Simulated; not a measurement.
# Be6N2, PBE: a self-consistent calculation at fixed positions

Program: an electronic-structure code (development build), plane waves with its own PAW datasets. The cell is a known structure type with other elements put in, then strained and with its atoms displaced. It was generated, and needn't be a real material.

## Input

Lengths are in Å, energies in eV and positions fractional. Keys for the starting density, mixing and convergence are left out.

```yaml
crystal:
  lattice:
    - [4.204309, -0.010571, 0.006923]
    - [-2.111309, 3.685191, -0.030109]
    - [0.006469, -0.028753, 3.896402]
  atoms:
    - { symbol: Be, position: [0.025141, 0.367797, 0.235964] }
    - { symbol: Be, position: [0.644516, 0.645378, 0.245047] }
    - { symbol: Be, position: [0.353326, 0.031636, 0.243839] }
    - { symbol: Be, position: [0.667494, 0.002382, 0.742434] }
    - { symbol: Be, position: [0.321761, 0.319139, 0.748078] }
    - { symbol: Be, position: [0.014452, 0.670804, 0.745043] }
    - { symbol: "N", position: [0.971235, 0.017978, 0.989553] }
    - { symbol: "N", position: [0.291866, 0.625459, 0.499907] }
kpoints:
  mp_grid: { grid: [5, 5, 5], shift: [0.0, 0.5, 0.0] }
magnetization:
  spin_polarized: false
scf:
  occupations: { method: fermi_dirac }
  lower_state_search: "off"
hamiltonian:
  pseudopotentials: { kind: paw }
  xc: pbe
basis:
  ecutwfc: 420
```

## Result

- Free energy: -1324.2624 eV per cell, -165.5328 eV per atom (its zero depends on the PAW datasets)
- Energy extrapolated to zero smearing: -1324.2339 eV per cell
- Valence electrons: 22
- k-points at the start of the run: 63
- Spin: not polarised

Electrons near each atom are the smooth valence density's integral over a sphere (radii in Å: Be 1.31, N 1.02). The spheres may overlap, only waves up to 11 Å⁻¹ are summed, and the values aren't ionic charges.

| Atom | Electrons |
|---|---|
| Be 1 | 3.68 |
| Be 2 | 2.72 |
| Be 3 | 2.39 |
| Be 4 | 3.06 |
| Be 5 | 3.13 |
| Be 6 | 3.06 |
| N 7 | 5.22 |
| N 8 | 5.31 |

Long-wave Fourier components of the smooth valence density, as its integral over the cell times exp(-iG·r), in electrons:

| h k l | d, Å | Re | Im |
|---|---|---|---|
| 0 0 1 | 3.896 | 0.08 | 0.27 |
| 0 1 0 | 3.680 | 0.84 | 2.04 |
| 1 -1 0 | 3.658 | 1.68 | 4.36 |
| 1 0 0 | 3.643 | 2.59 | -3.26 |
| 0 1 -1 | 2.695 | 5.36 | -3.07 |
| 1 -1 1 | 2.680 | 4.49 | -1.58 |
| 1 0 -1 | 2.667 | 3.87 | 3.28 |
| 0 1 1 | 2.656 | 5.18 | -2.11 |
| 1 0 1 | 2.655 | 3.81 | 3.84 |
| 1 -1 -1 | 2.654 | 4.53 | -1.91 |
| 1 -2 0 | 2.123 | 4.31 | 0.36 |
| 1 1 0 | 2.114 | 4.07 | 1.50 |
| 2 -1 0 | 2.102 | 4.07 | 1.80 |
| 0 0 2 | 1.948 | 3.85 | 0.28 |

This state isn't known to be the ground state.
